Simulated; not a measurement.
# In8Co4, PBE: a self-consistent calculation at fixed positions

Program: an electronic-structure code (development build), plane waves with its own PAW datasets. The cell is strained, with displaced atoms. It was generated, and needn't be a real material.

## Input

Lengths are in Å, energies in eV and positions fractional. Keys for the starting density, mixing and convergence are left out.

```yaml
crystal:
  lattice:
    - [-4.594077, -0.003401, 2.582426]
    - [-0.037167, 0.007574, 5.098693]
    - [-0.004941, 8.730572, 2.562141]
  atoms:
    - { symbol: In, position: [0.662838, 0.665511, 0.4037] }
    - { symbol: In, position: [0.749404, 0.738902, 0.065171] }
    - { symbol: In, position: [0.252935, 0.447528, 0.585652] }
    - { symbol: In, position: [0.183704, 0.298615, 0.968383] }
    - { symbol: In, position: [0.00082, 0.951926, 0.244718] }
    - { symbol: In, position: [0.412162, 0.25577, 0.249009] }
    - { symbol: In, position: [0.943498, 0.002923, 0.744462] }
    - { symbol: In, position: [0.548322, 0.683078, 0.784052] }
    - { symbol: Co, position: [0.732027, 0.276732, 0.0081] }
    - { symbol: Co, position: [0.756192, 0.965594, 0.494277] }
    - { symbol: Co, position: [0.318173, 0.666676, 0.024967] }
    - { symbol: Co, position: [0.209003, 0.961396, 0.516139] }
kpoints:
  mp_grid: { grid: [4, 4, 2], shift: [0.5, 0.0, 0.0] }
magnetization:
  spin_polarized: false
scf:
  occupations: { method: fermi_dirac }
  lower_state_search: "off"
hamiltonian:
  pseudopotentials: { kind: paw }
  xc: pbe
basis:
  ecutwfc: 420
```

## Result

- Free energy: -65281.2970 eV per cell, -5440.1081 eV per atom (its zero depends on the PAW datasets)
- Energy extrapolated to zero smearing: -65281.1597 eV per cell
- Valence electrons: 172
- k-points at the start of the run: 16
- Spin: not polarised

Electrons near each atom are the smooth valence density's integral over a sphere (radii in Å: In 1.40, Co 1.39). The spheres may overlap, only waves up to 11 Å⁻¹ are summed, and the values aren't ionic charges.

| Atom | Electrons |
|---|---|
| In 1 | 11.91 |
| In 2 | 11.83 |
| In 3 | 11.59 |
| In 4 | 11.80 |
| In 5 | 11.83 |
| In 6 | 11.86 |
| In 7 | 11.66 |
| In 8 | 11.74 |
| Co 9 | 17.42 |
| Co 10 | 17.08 |
| Co 11 | 17.33 |
| Co 12 | 17.03 |

Long-wave Fourier components of the smooth valence density, as its integral over the cell times exp(-iG·r), in electrons:

| h k l | d, Å | Re | Im |
|---|---|---|---|
| 0 0 1 | 8.727 | 5.05 | -5.69 |
| 1 0 0 | 4.575 | -3.54 | 2.33 |
| 0 0 2 | 4.363 | 43.2 | -8.14 |
| 1 1 1 | 4.342 | 22.7 | 0.92 |
| 1 1 0 | 4.340 | 21.6 | 5.87 |
| 0 1 1 | 4.295 | -32.7 | -14.1 |
| 0 1 0 | 4.286 | 15.7 | 12.4 |
| 1 0 -1 | 4.057 | -10.3 | -0.54 |
| 1 0 1 | 4.047 | -1.32 | 6.39 |
| 1 1 2 | 3.552 | 16.3 | -9.26 |
| 1 1 -1 | 3.548 | 3.67 | -10.8 |
| 0 1 2 | 3.530 | -4.35 | 3.25 |
| 0 1 -1 | 3.516 | -26.9 | -7.56 |
| 1 0 -2 | 3.163 | 8.28 | 4.27 |

This state isn't known to be the ground state.
